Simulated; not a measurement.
# Tb4Se3N2, a composed functional: a self-consistent calculation at fixed positions

Program: an electronic-structure code (development build), plane waves with its own PAW datasets. The cell is disordered. It was generated, and needn't be a real material.

## Input

Lengths are in Å, energies in eV and positions fractional. Keys for the starting density, mixing and convergence are left out.

```yaml
crystal:
  lattice:
    - [4.569225, 0.474829, 0.958692]
    - [0.130614, 6.819389, 0.462116]
    - [-0.202172, 0.642683, 6.706576]
  atoms:
    - { symbol: Tb, position: [0.604895, 0.049649, 0.952315] }
    - { symbol: Tb, position: [0.106682, 0.498751, 0.449018] }
    - { symbol: Se, position: [0.976678, 0.810419, 0.696433] }
    - { symbol: "N", position: [0.477725, 0.20137, 0.582437] }
    - { symbol: "N", position: [0.035201, 0.978342, 0.167991] }
    - { symbol: Se, position: [0.97338, 0.109659, 0.447995] }
    - { symbol: Se, position: [0.667122, 0.534675, 0.185668] }
    - { symbol: Tb, position: [0.532765, 0.856165, 0.440424] }
    - { symbol: Tb, position: [0.23985, 0.489213, 0.93916] }
kpoints:
  mp_grid: { grid: [4, 3, 3], shift: [0.0, 0.5, 0.0] }
magnetization:
  spin_polarized: false
scf:
  occupations: { method: fermi_dirac }
  lower_state_search: "off"
hamiltonian:
  pseudopotentials: { kind: paw }
  xc: { exchange: slater, correlation: lyp }
basis:
  ecutwfc: 420
```

## Result

- Free energy: -55356.3351 eV per cell, -6150.7039 eV per atom (its zero depends on the PAW datasets)
- Energy extrapolated to zero smearing: -55354.7396 eV per cell
- Valence electrons: 134
- k-points at the start of the run: 19
- Spin: not polarised

Electrons near each atom are the smooth valence density's integral over a sphere (radii in Å: Tb 1.40, Se 1.40, N 1.02). The spheres may overlap, only waves up to 11 Å⁻¹ are summed, and the values aren't ionic charges.

| Atom | Electrons |
|---|---|
| Tb 1 | 16.81 |
| Tb 2 | 16.94 |
| Se 3 | 15.26 |
| N 4 | 4.41 |
| N 5 | 4.43 |
| Se 6 | 15.06 |
| Se 7 | 15.07 |
| Tb 8 | 16.94 |
| Tb 9 | 16.89 |

Long-wave Fourier components of the smooth valence density, as its integral over the cell times exp(-iG·r), in electrons:

| h k l | d, Å | Re | Im |
|---|---|---|---|
| 0 1 0 | 6.708 | 1.26 | 10.4 |
| 0 0 1 | 6.559 | -14.6 | -6.33 |
| 0 1 1 | 5.060 | -13.7 | 3.18 |
| 1 0 0 | 4.587 | 5.90 | 2.26 |
| 0 1 -1 | 4.391 | -6.82 | -17.1 |
| 1 0 1 | 4.091 | -10.7 | 9.58 |
| 1 1 0 | 3.990 | -11.5 | 22.2 |
| 1 1 1 | 3.817 | -30.6 | 13.0 |
| 1 -1 0 | 3.611 | -3.34 | 22.1 |
| 1 0 -1 | 3.496 | -27.9 | -3.99 |
| 0 2 0 | 3.354 | 37.2 | -2.58 |
| 0 0 2 | 3.280 | 30.3 | 16.6 |
| 1 -1 1 | 3.239 | 5.21 | -13.5 |
| 0 2 1 | 3.173 | 13.3 | -25.8 |

This state isn't known to be the ground state.
